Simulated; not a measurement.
# Cu4Tm4, r2SCAN: a self-consistent calculation at fixed positions

Program: an electronic-structure code (development build), plane waves with its own PAW datasets. The cell is a known structure type with other elements put in, at an estimated volume. It was generated, and needn't be a real material.

## Input

Lengths are in Å, energies in eV and positions fractional. Keys for the starting density, mixing and convergence are left out.

```yaml
crystal:
  lattice:
    - [5.64734585, -5.18094817, 0.0]
    - [1.88244862, -5.18094817, -4.2939511]
    - [3.76489724, 0.0, -4.2939511]
  atoms:
    - { symbol: Cu, position: [0.3388, 0.5164, 0.7336], spin: 1.0 }
    - { symbol: Cu, position: [0.8388, 0.0164, 0.2336], spin: -1.0 }
    - { symbol: Cu, position: [0.1612, 0.9836, 0.7664], spin: 1.0 }
    - { symbol: Cu, position: [0.6612, 0.4836, 0.2664], spin: -1.0 }
    - { symbol: Tm, position: [0.19411, 0.08233, 0.16767], spin: 2.0 }
    - { symbol: Tm, position: [0.69411, 0.58233, 0.66767], spin: -2.0 }
    - { symbol: Tm, position: [0.30589, 0.41767, 0.33233], spin: 2.0 }
    - { symbol: Tm, position: [0.80589, 0.91767, 0.83233], spin: -2.0 }
kpoints:
  mp_grid: { grid: [4, 4, 4], shift: [0.0, 0.0, 0.0] }
magnetization:
  spin_polarized: true
scf:
  occupations: { method: fermi_dirac, width: 0.0443 }
hamiltonian:
  pseudopotentials: { kind: paw }
  xc: r2scan
basis:
  ecutwfc: 500
```

## Result

- Free energy: -78218.2445 eV per cell, -9777.2806 eV per atom (its zero depends on the PAW datasets)
- Energy extrapolated to zero smearing: -78218.1883 eV per cell
- Valence electrons: 168
- k-points at the start of the run: 36
- Spin: collinear
- Total spin moment of the cell: about 0.0 μB

Electrons near each atom are the smooth valence density's integral over a sphere (radii in Å: Cu 1.40, Tm 1.40). The spheres may overlap, only waves up to 11 Å⁻¹ are summed, and the values aren't ionic charges. The spin moments are the program's own, from other spheres that don't overlap.

| Atom | Electrons | Spin moment, μB |
|---|---|---|
| Cu 1 | 18.57 | 0.00 |
| Cu 2 | 18.57 | 0.00 |
| Cu 3 | 18.57 | 0.00 |
| Cu 4 | 18.57 | 0.00 |
| Tm 5 | 20.75 | 1.61 |
| Tm 6 | 20.75 | -1.61 |
| Tm 7 | 20.75 | 1.61 |
| Tm 8 | 20.75 | -1.61 |

Long-wave Fourier components of the smooth valence density, as the integral over the cell of the density times exp(-iG·r), in electrons:

| h k l | d, Å | Re | Im |
|---|---|---|---|
| 1 1 0 | 5.181 | 29.4 | 0.00 |
| 1 0 1 | 3.539 | 11.9 | 0.00 |
| 2 1 1 | 3.539 | 11.9 | 0.00 |
| 1 0 -1 | 3.306 | 17.1 | 0.00 |
| 1 2 1 | 3.306 | -17.1 | 0.00 |
| 1 1 2 | 2.731 | -69.6 | 0.00 |
| 2 2 2 | 2.731 | 69.6 | 0.00 |
| 1 -1 0 | 2.731 | 69.6 | 0.00 |
| 2 0 0 | 2.731 | -69.6 | 0.00 |
| 2 2 0 | 2.591 | -67.6 | 0.00 |
| 0 1 -1 | 2.545 | 59.6 | 0.00 |
| 3 2 1 | 2.545 | 59.6 | 0.00 |
| 2 1 -1 | 2.218 | -63.9 | 0.00 |
| 2 3 1 | 2.218 | 63.9 | 0.00 |

This state isn't known to be the ground state. An open f shell has many self-consistent states, and a run often ends in a higher one.
